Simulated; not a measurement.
# PrSi6, r2SCAN: a self-consistent calculation at fixed positions

Program: an electronic-structure code (development build), plane waves with its own PAW datasets. The cell is a known structure type with other elements put in, at an estimated volume. It was generated, and needn't be a real material.

## Input

Lengths are in Å, energies in eV and positions fractional. Keys for the starting density, mixing and convergence are left out.

```yaml
crystal:
  lattice:
    - [4.937047, 0.0, 0.0]
    - [0.0, 4.937047, 0.0]
    - [0.0, 0.0, 4.937047]
  atoms:
    - { symbol: Pr, position: [0.0, 0.0, 0.0] }
    - { symbol: Si, position: [0.5, 0.5, 0.207] }
    - { symbol: Si, position: [0.5, 0.5, 0.793] }
    - { symbol: Si, position: [0.207, 0.5, 0.5] }
    - { symbol: Si, position: [0.793, 0.5, 0.5] }
    - { symbol: Si, position: [0.5, 0.207, 0.5] }
    - { symbol: Si, position: [0.5, 0.793, 0.5] }
kpoints:
  mp_grid: { grid: [4, 4, 4], shift: [0.0, 0.0, 0.0] }
magnetization:
  spin_polarized: false
scf:
  occupations: { method: fermi_dirac, width: 0.0585 }
  lower_state_search: standard
hamiltonian:
  pseudopotentials: { kind: paw }
  xc: r2scan
basis:
  ecutwfc: 500
```

## Result

- Free energy: -10767.0856 eV per cell, -1538.1551 eV per atom (its zero depends on the PAW datasets)
- Energy extrapolated to zero smearing: -10766.9851 eV per cell
- Valence electrons: 37
- k-points at the start of the run: 36 (the crystal's symmetry wasn't imposed)
- Spin: not polarised

Electrons near each atom are the smooth valence density's integral over a sphere (radii in Å: Pr 1.40, Si 1.40). The spheres may overlap, only waves up to 11 Å⁻¹ are summed, and the values aren't ionic charges.

| Atom | Electrons |
|---|---|
| Pr 1 | 10.32 |
| Si 2 | 5.02 |
| Si 3 | 5.02 |
| Si 4 | 5.02 |
| Si 5 | 5.02 |
| Si 6 | 5.02 |
| Si 7 | 5.02 |

Long-wave Fourier components of the smooth valence density, as its integral over the cell times exp(-iG·r), in electrons:

| h k l | d, Å | Re | Im |
|---|---|---|---|
| 0 0 1 | 4.937 | 0.14 | 0.00 |
| 0 1 0 | 4.937 | 0.14 | 0.00 |
| 1 0 0 | 4.937 | 0.14 | 0.00 |
| 0 1 1 | 3.491 | 8.32 | 0.00 |
| 0 1 -1 | 3.491 | 8.32 | 0.00 |
| 1 0 1 | 3.491 | 8.32 | 0.00 |
| 1 0 -1 | 3.491 | 8.32 | 0.00 |
| 1 1 0 | 3.491 | 8.32 | 0.00 |
| 1 -1 0 | 3.491 | 8.32 | 0.00 |
| 1 1 1 | 2.850 | 6.53 | 0.00 |
| 1 1 -1 | 2.850 | 6.53 | 0.00 |
| 1 -1 1 | 2.850 | 6.53 | 0.00 |
| 1 -1 -1 | 2.850 | 6.53 | 0.00 |
| 0 0 2 | 2.469 | 5.63 | 0.00 |

This state isn't known to be the ground state.
